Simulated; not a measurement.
# YS2Cu2, a composed functional: a self-consistent calculation at fixed positions

Program: an electronic-structure code (development build), plane waves with its own PAW datasets. The cell is a known structure type with other elements put in, then strained and with its atoms displaced. It was generated, and needn't be a real material.

## Input

Lengths are in Å, energies in eV and positions fractional. Keys for the starting density, mixing and convergence are left out.

```yaml
crystal:
  lattice:
    - [0.037032, 3.80611, 0.07479]
    - [3.732597, 0.037032, 0.032659]
    - [1.83152, 1.799524, -5.905108]
  atoms:
    - { symbol: "Y", position: [0.052339, 0.983285, 0.975359] }
    - { symbol: S, position: [0.329122, 0.328563, 0.290146] }
    - { symbol: S, position: [0.629758, 0.631566, 0.724568] }
    - { symbol: Cu, position: [0.756582, 0.282591, 0.506723], spin: 1.0 }
    - { symbol: Cu, position: [0.245775, 0.736784, 0.510612], spin: 1.0 }
kpoints:
  mp_grid: { grid: [3, 3, 2], shift: [0, 0, 0] }
magnetization:
  spin_polarized: true
scf:
  occupations: { method: fermi_dirac }
hamiltonian:
  pseudopotentials: { kind: paw }
  xc:
    exchange: pbe
    correlation: pbe
    exx: [{ coeff: 0.18, omega: 0.96 }, { coeff: 0.08 }]
basis:
  ecutwfc: 420
```

## Result

The hybrid ran on the mesh above. Its free energy and density were then corrected to a 5×5×3 mesh, by adding the change that a PBE run showed between the two meshes.

- Free energy: -18907.1955 eV per cell, -3781.4391 eV per atom (its zero depends on the PAW datasets)
- Valence electrons: 61
- k-points at the start of the run: 10
- Spin: collinear, with every site's spin moment under 0.01 μB

Electrons near each atom are the smooth valence density's integral over a sphere (radii in Å: Y 1.40, S 1.32, Cu 1.40). The spheres may overlap, only waves up to 11 Å⁻¹ are summed, and the values aren't ionic charges.

| Atom | Electrons |
|---|---|
| Y 1 | 8.75 |
| S 2 | 5.55 |
| S 3 | 5.66 |
| Cu 4 | 19.13 |
| Cu 5 | 19.11 |

Long-wave Fourier components of the smooth valence density, as its integral over the cell times exp(-iG·r), in electrons:

| h k l | d, Å | Re | Im |
|---|---|---|---|
| 0 0 1 | 5.955 | -28.5 | 3.36 |
| 1 0 0 | 3.666 | 2.98 | -2.66 |
| 1 0 1 | 3.582 | 0.82 | -1.43 |
| 0 1 0 | 3.578 | -2.28 | 0.42 |
| 0 1 1 | 3.544 | 5.41 | 0.77 |
| 0 0 2 | 2.977 | 29.2 | -1.08 |
| 1 0 -1 | 2.803 | 7.13 | -1.61 |
| 0 1 -1 | 2.743 | 13.0 | 0.40 |
| 0 1 2 | 2.696 | 4.53 | 2.54 |
| 1 0 2 | 2.693 | 8.49 | 0.02 |
| 1 1 1 | 2.689 | -18.5 | 3.95 |
| 1 -1 0 | 2.639 | -19.2 | -3.30 |
| 1 1 0 | 2.489 | 29.0 | -3.00 |
| 1 -1 -1 | 2.426 | 28.5 | 0.62 |

This state isn't known to be the ground state.
